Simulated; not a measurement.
# GaCu2Y, a composed functional +U: a self-consistent calculation at fixed positions

Program: an electronic-structure code (development build), plane waves with its own PAW datasets. The cell is a known structure type with other elements put in, then strained and with its atoms displaced. It was generated, and needn't be a real material.

## Input

Lengths are in Å, energies in eV and positions fractional. Keys for the starting density, mixing and convergence are left out.

```yaml
crystal:
  lattice:
    - [0.008072, 3.191757, 3.200414]
    - [3.198639, 0.021951, 3.186535]
    - [3.210507, 3.189747, 0.010083]
  atoms:
    - { symbol: Ga, position: [0.960383, 0.06568, 0.979778] }
    - { symbol: Cu, position: [0.203684, 0.212502, 0.276833] }
    - { symbol: Cu, position: [0.704412, 0.749067, 0.814882] }
    - { symbol: "Y", position: [0.511704, 0.533535, 0.477337] }
kpoints:
  mp_grid: { grid: [5, 5, 5], shift: [0.0, 0.5, 0.0] }
magnetization:
  spin_polarized: false
scf:
  occupations: { method: fermi_dirac, width: 0.0977 }
  lower_state_search: "off"
hamiltonian:
  pseudopotentials: { kind: paw }
  xc: { exchange: b88, correlation: lda }
  hubbard:
    projectors: all-electron-ortho-atomic
    sites: [{ species: Cu, l: d, u_eff: 1.09 }]
basis:
  ecutwfc: 420
```

## Result

- Free energy: -21064.9257 eV per cell, -5266.2314 eV per atom (its zero depends on the PAW datasets)
- Energy extrapolated to zero smearing: -21064.9044 eV per cell
- Valence electrons: 62
- k-points at the start of the run: 63
- Spin: not polarised

Electrons near each atom are the smooth valence density's integral over a sphere (radii in Å: Ga 1.40, Cu 1.40, Y 1.40). The spheres may overlap, only waves up to 11 Å⁻¹ are summed, and the values aren't ionic charges.

| Atom | Electrons |
|---|---|
| Ga 1 | 12.17 |
| Cu 2 | 18.74 |
| Cu 3 | 18.73 |
| Y 4 | 9.20 |

Eigenvalues of the Hubbard occupation matrices (for one spin):

- Cu 2 3d: 0.97 0.97 0.97 0.98 0.98
- Cu 3 3d: 0.97 0.97 0.97 0.98 0.98

Long-wave Fourier components of the smooth valence density, as its integral over the cell times exp(-iG·r), in electrons:

| h k l | d, Å | Re | Im |
|---|---|---|---|
| 1 1 1 | 3.698 | -3.75 | -0.34 |
| 1 0 0 | 3.686 | 3.36 | 3.01 |
| 0 0 1 | 3.683 | 7.20 | -0.73 |
| 0 1 0 | 3.665 | 6.49 | -2.25 |
| 0 1 1 | 3.200 | -14.1 | 1.83 |
| 1 1 0 | 3.188 | -12.6 | -15.1 |
| 1 0 1 | 3.180 | -15.4 | 3.85 |
| 1 1 2 | 2.263 | 34.2 | -3.21 |
| 1 0 -1 | 2.260 | 31.7 | 13.7 |
| 2 1 1 | 2.260 | 33.1 | 10.5 |
| 1 2 1 | 2.257 | 32.9 | 1.12 |
| 1 -1 0 | 2.249 | 33.8 | 9.25 |
| 0 1 -1 | 2.243 | 32.5 | 4.83 |
| 1 2 2 | 1.932 | 13.8 | -2.04 |

This state isn't known to be the ground state.
